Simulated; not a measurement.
# Sr3Be2O8, a composed functional: a self-consistent calculation at fixed positions

Program: an electronic-structure code (development build), plane waves with its own PAW datasets. The cell is a known structure type with other elements put in, at an estimated volume, with no exact symmetry. It was generated, and needn't be a real material.

## Input

Lengths are in Å, energies in eV and positions fractional. Keys for the starting density, mixing and convergence are left out.

```yaml
crystal:
  lattice:
    - [2.80092449, 4.81454196, -0.08011066]
    - [-2.74806378, 4.7840238, -0.04102209]
    - [-0.0649886, -3.28427404, 6.76995692]
  atoms:
    - { symbol: Sr, position: [0.016281, 0.986478, 0.017953] }
    - { symbol: Sr, position: [0.209068, 0.233493, 0.604382] }
    - { symbol: Sr, position: [0.800161, 0.806886, 0.38585] }
    - { symbol: Be, position: [0.376447, 0.393428, 0.204473] }
    - { symbol: Be, position: [0.596816, 0.589076, 0.785535] }
    - { symbol: O, position: [0.310849, 0.335819, 0.977831] }
    - { symbol: O, position: [0.691548, 0.663121, 0.012398] }
    - { symbol: O, position: [0.758086, 0.199661, 0.668346] }
    - { symbol: O, position: [0.736702, 0.733095, 0.700761] }
    - { symbol: O, position: [0.243037, 0.74014, 0.693864] }
    - { symbol: O, position: [0.267638, 0.762348, 0.326848] }
    - { symbol: O, position: [0.7872, 0.248249, 0.317081] }
    - { symbol: O, position: [0.244521, 0.3204, 0.339175] }
kpoints:
  mp_grid: { grid: [4, 4, 3], shift: [0.0, 0.5, 0.0] }
magnetization:
  spin_polarized: false
scf:
  occupations: { method: fermi_dirac, width: 0.0143 }
  lower_state_search: "off"
hamiltonian:
  pseudopotentials: { kind: paw }
  xc: { exchange: r2scan, correlation: pbe }
basis:
  ecutwfc: 500
```

## Result

- Free energy: -15399.0579 eV per cell, -1184.5429 eV per atom (its zero depends on the PAW datasets)
- Energy extrapolated to zero smearing: -15399.0494 eV per cell
- Valence electrons: 82
- k-points at the start of the run: 24
- Spin: not polarised

Electrons near each atom are the smooth valence density's integral over a sphere (radii in Å: Sr 1.40, Be 1.31, O 0.95). The spheres may overlap, only waves up to 11 Å⁻¹ are summed, and the values aren't ionic charges.

| Atom | Electrons |
|---|---|
| Sr 1 | 7.95 |
| Sr 2 | 8.10 |
| Sr 3 | 8.07 |
| Be 4 | 3.63 |
| Be 5 | 3.94 |
| O 6 | 5.57 |
| O 7 | 5.57 |
| O 8 | 5.47 |
| O 9 | 5.49 |
| O 10 | 5.51 |
| O 11 | 5.50 |
| O 12 | 5.48 |
| O 13 | 5.57 |

Long-wave Fourier components of the smooth valence density, as its integral over the cell times exp(-iG·r), in electrons:

| h k l | d, Å | Re | Im |
|---|---|---|---|
| 0 0 1 | 6.728 | -7.05 | -0.24 |
| 1 1 -1 | 4.694 | 0.32 | -0.23 |
| 1 0 0 | 4.668 | 5.98 | -1.07 |
| 0 1 0 | 4.652 | 1.45 | 0.78 |
| 1 0 -1 | 4.396 | 0.23 | 2.50 |
| 0 1 -1 | 4.322 | 0.61 | 2.29 |
| 1 1 0 | 4.292 | -0.08 | 2.63 |
| 1 1 -2 | 3.521 | -3.31 | 1.67 |
| 0 1 1 | 3.470 | -3.61 | 2.33 |
| 1 0 1 | 3.445 | -2.87 | -1.31 |
| 0 0 2 | 3.364 | -2.51 | 1.36 |
| 1 0 -2 | 3.135 | 1.76 | -1.29 |
| 0 1 -2 | 3.085 | 3.96 | -0.52 |
| 1 1 1 | 3.051 | 3.91 | -3.06 |

This state isn't known to be the ground state.
